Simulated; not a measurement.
# I2F2Zn2C2, a composed functional: a self-consistent calculation at fixed positions

Program: an electronic-structure code (development build), plane waves with its own PAW datasets. The cell is a known structure type with other elements put in, then strained and with its atoms displaced. It was generated, and needn't be a real material.

## Input

Lengths are in Å, energies in eV and positions fractional. Keys for the starting density, mixing and convergence are left out.

```yaml
crystal:
  lattice:
    - [4.065334, 0.057311, -0.134173]
    - [0.057311, 4.131017, -0.006202]
    - [-0.299907, -0.013862, 9.535361]
  atoms:
    - { symbol: I, position: [0.219704, 0.263698, 0.332613] }
    - { symbol: I, position: [0.848149, 0.735216, 0.652246] }
    - { symbol: F, position: [0.169637, 0.760265, 0.49168] }
    - { symbol: F, position: [0.78124, 0.281299, 0.522099] }
    - { symbol: Zn, position: [0.234498, 0.763977, 0.989025] }
    - { symbol: Zn, position: [0.713365, 0.228525, 0.963172] }
    - { symbol: C, position: [0.760378, 0.798357, 0.185675] }
    - { symbol: C, position: [0.248667, 0.150804, 0.841578] }
kpoints:
  mp_grid: { grid: [5, 4, 2], shift: [0.0, 0.5, 0.0] }
magnetization:
  spin_polarized: false
scf:
  occupations: { method: fermi_dirac }
  lower_state_search: "off"
hamiltonian:
  pseudopotentials: { kind: paw }
  xc: { exchange: { rpw86: 0.47, pbe: 0.53 }, correlation: pbesol }
basis:
  ecutwfc: 420
```

## Result

- Free energy: -23890.9221 eV per cell, -2986.3653 eV per atom (its zero depends on the PAW datasets)
- Energy extrapolated to zero smearing: -23890.8278 eV per cell
- Valence electrons: 80
- k-points at the start of the run: 20
- Spin: not polarised

Electrons near each atom are the smooth valence density's integral over a sphere (radii in Å: I 1.40, F 0.96, Zn 1.40, C 1.06). The spheres may overlap, only waves up to 11 Å⁻¹ are summed, and the values aren't ionic charges.

| Atom | Electrons |
|---|---|
| I 1 | 14.79 |
| I 2 | 14.85 |
| F 3 | 6.66 |
| F 4 | 6.63 |
| Zn 5 | 11.02 |
| Zn 6 | 11.00 |
| C 7 | 2.98 |
| C 8 | 3.24 |

Long-wave Fourier components of the smooth valence density, as its integral over the cell times exp(-iG·r), in electrons:

| h k l | d, Å | Re | Im |
|---|---|---|---|
| 0 0 1 | 9.520 | -4.61 | 2.87 |
| 0 0 2 | 4.760 | 16.6 | 4.50 |
| 0 1 0 | 4.130 | 1.77 | 0.30 |
| 1 0 0 | 4.058 | 12.5 | -1.82 |
| 1 0 -1 | 3.823 | 5.55 | -4.38 |
| 0 1 -1 | 3.791 | 18.1 | -1.74 |
| 0 1 1 | 3.787 | -7.80 | -0.18 |
| 1 0 1 | 3.649 | -25.2 | 1.74 |
| 1 0 -2 | 3.191 | -20.7 | 6.04 |
| 0 0 3 | 3.173 | 20.5 | 12.9 |
| 0 1 -2 | 3.122 | -21.4 | 0.35 |
| 0 1 2 | 3.117 | 23.3 | 4.00 |
| 1 0 2 | 2.994 | 18.8 | -3.37 |
| 1 1 0 | 2.936 | 3.80 | 6.57 |

This state isn't known to be the ground state.
